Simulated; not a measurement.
# NbO4Sc2, r2SCAN: a self-consistent calculation at fixed positions

Program: an electronic-structure code (development build), plane waves with its own PAW datasets. The cell is a crystal's, with a point defect. It was generated, and needn't be a real material.

## Input

Lengths are in Å, energies in eV and positions fractional. Keys for the starting density, mixing and convergence are left out.

```yaml
crystal:
  lattice:
    - [2.937981, -0.0194, 0.051288]
    - [-1.485791, 2.606798, -0.060573]
    - [0.202149, -0.158968, 11.463907]
  atoms:
    - { symbol: Nb, position: [0.311955, 0.664372, 0.747736] }
    - { symbol: O, position: [0.34433, 0.668724, 0.14472] }
    - { symbol: O, position: [0.653586, 0.347827, 0.640142] }
    - { symbol: O, position: [0.338238, 0.642216, 0.354857] }
    - { symbol: O, position: [0.667053, 0.340051, 0.856952] }
    - { symbol: Sc, position: [0.985026, 0.992189, 0.001826] }
    - { symbol: Sc, position: [0.00195, 0.002834, 0.500444] }
kpoints:
  mp_grid: { grid: [7, 7, 2], shift: [0.5, 0.0, 0.0] }
magnetization:
  spin_polarized: false
scf:
  occupations: { method: fermi_dirac }
  lower_state_search: "off"
hamiltonian:
  pseudopotentials: { kind: paw }
  xc: r2scan
basis:
  ecutwfc: 500
```

## Result

- Free energy: -11120.7679 eV per cell, -1588.6811 eV per atom (its zero depends on the PAW datasets)
- Energy extrapolated to zero smearing: -11120.6987 eV per cell
- Valence electrons: 59
- k-points at the start of the run: 50
- Spin: not polarised

Electrons near each atom are the smooth valence density's integral over a sphere (radii in Å: Nb 1.40, O 0.95, Sc 1.40). The spheres may overlap, only waves up to 11 Å⁻¹ are summed, and the values aren't ionic charges.

| Atom | Electrons |
|---|---|
| Nb 1 | 11.94 |
| O 2 | 5.37 |
| O 3 | 5.86 |
| O 4 | 5.36 |
| O 5 | 5.84 |
| Sc 6 | 9.69 |
| Sc 7 | 9.70 |

Long-wave Fourier components of the smooth valence density, as its integral over the cell times exp(-iG·r), in electrons:

| h k l | d, Å | Re | Im |
|---|---|---|---|
| 0 0 1 | 11.456 | -0.25 | 11.8 |
| 0 0 2 | 5.728 | 2.40 | -0.60 |
| 0 0 3 | 3.818 | 0.25 | -8.26 |
| 0 0 4 | 2.864 | 3.26 | -0.32 |
| 0 1 0 | 2.596 | -0.66 | 4.90 |
| 1 -1 0 | 2.570 | 1.37 | 4.68 |
| 0 1 -1 | 2.547 | -4.85 | 3.38 |
| 1 0 0 | 2.543 | 0.39 | -4.49 |
| 1 -1 1 | 2.531 | 6.18 | -3.15 |
| 0 1 1 | 2.517 | 5.77 | -2.33 |
| 1 0 1 | 2.491 | -4.95 | -1.26 |
| 1 -1 -1 | 2.484 | -7.12 | 3.52 |
| 1 0 -1 | 2.473 | 5.17 | 2.74 |
| 0 1 -2 | 2.389 | 14.0 | -3.81 |

This state isn't known to be the ground state.
